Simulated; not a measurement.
# HfC3N3, a composed functional: a self-consistent calculation at fixed positions

Program: an electronic-structure code (development build), plane waves with its own PAW datasets. The system is an isolated atom, molecule or cluster in a periodic box.

## Input

Lengths are in Å, energies in eV and positions fractional. Keys for the starting density, mixing and convergence are left out.

```yaml
crystal:
  lattice:
    - [14.824284, 0.0, 0.0]
    - [0.0, 12.491807, 0.0]
    - [0.0, 0.0, 15.64031]
  atoms:
    - { symbol: Hf, position: [0.494828316, 0.595981855, 0.486861906] }
    - { symbol: C, position: [0.393939979, 0.59284369, 0.378274212] }
    - { symbol: "N", position: [0.340449277, 0.595501124, 0.322686488] }
    - { symbol: C, position: [0.604117449, 0.473696909, 0.458409395] }
    - { symbol: "N", position: [0.659550723, 0.404018145, 0.443467388] }
    - { symbol: C, position: [0.41672544, 0.539438467, 0.615765644] }
    - { symbol: "N", position: [0.383558643, 0.507703239, 0.677313512] }
kpoints:
  mp_grid: { grid: [1, 1, 1], shift: [0.0, 0.0, 0.0] }
magnetization:
  spin_polarized: false
scf:
  occupations: { method: fermi_dirac }
  lower_state_search: "off"
hamiltonian:
  pseudopotentials: { kind: paw }
  xc: { exchange: r2scan, correlation: pbe }
total_charge: 1
basis:
  ecutwfc: 500
```

## Result

- Free energy: -17626.7131 eV per cell, -2518.1019 eV per atom (its zero depends on the PAW datasets)
- Energy extrapolated to zero smearing: -17626.7131 eV per cell
- Valence electrons: 52
- k-points at the start of the run: 1
- Spin: not polarised

Electrons near each atom are the smooth valence density's integral over a sphere (radii in Å: Hf 1.40, C 1.06, N 1.02). The spheres may overlap, only waves up to 11 Å⁻¹ are summed, and the values aren't ionic charges.

| Atom | Electrons |
|---|---|
| Hf 1 | 23.48 |
| C 2 | 4.57 |
| N 3 | 5.10 |
| C 4 | 4.41 |
| N 5 | 4.99 |
| C 6 | 4.61 |
| N 7 | 5.19 |

Long-wave Fourier components of the smooth valence density, as its integral over the cell times exp(-iG·r), in electrons:

| h k l | d, Å | Re | Im |
|---|---|---|---|
| 0 0 1 | 15.640 | -42.9 | -4.84 |
| 1 0 0 | 14.824 | -42.9 | -6.24 |
| 0 1 0 | 12.492 | -44.0 | 16.2 |
| 1 0 1 | 10.759 | 37.5 | 3.76 |
| 1 0 -1 | 10.759 | 35.8 | -1.49 |
| 0 1 1 | 9.761 | 39.0 | -10.6 |
| 0 1 -1 | 9.761 | 32.9 | -16.5 |
| 1 1 0 | 9.553 | 43.7 | -9.92 |
| 1 -1 0 | 9.553 | 28.8 | 20.9 |
| 1 1 1 | 8.152 | -39.6 | 7.87 |
| 1 1 -1 | 8.152 | -32.3 | 17.5 |
| 1 -1 1 | 8.152 | -24.6 | -12.6 |
| 1 -1 -1 | 8.152 | -26.1 | -16.7 |
| 0 0 2 | 7.820 | 24.4 | 8.78 |

This state isn't known to be the ground state.
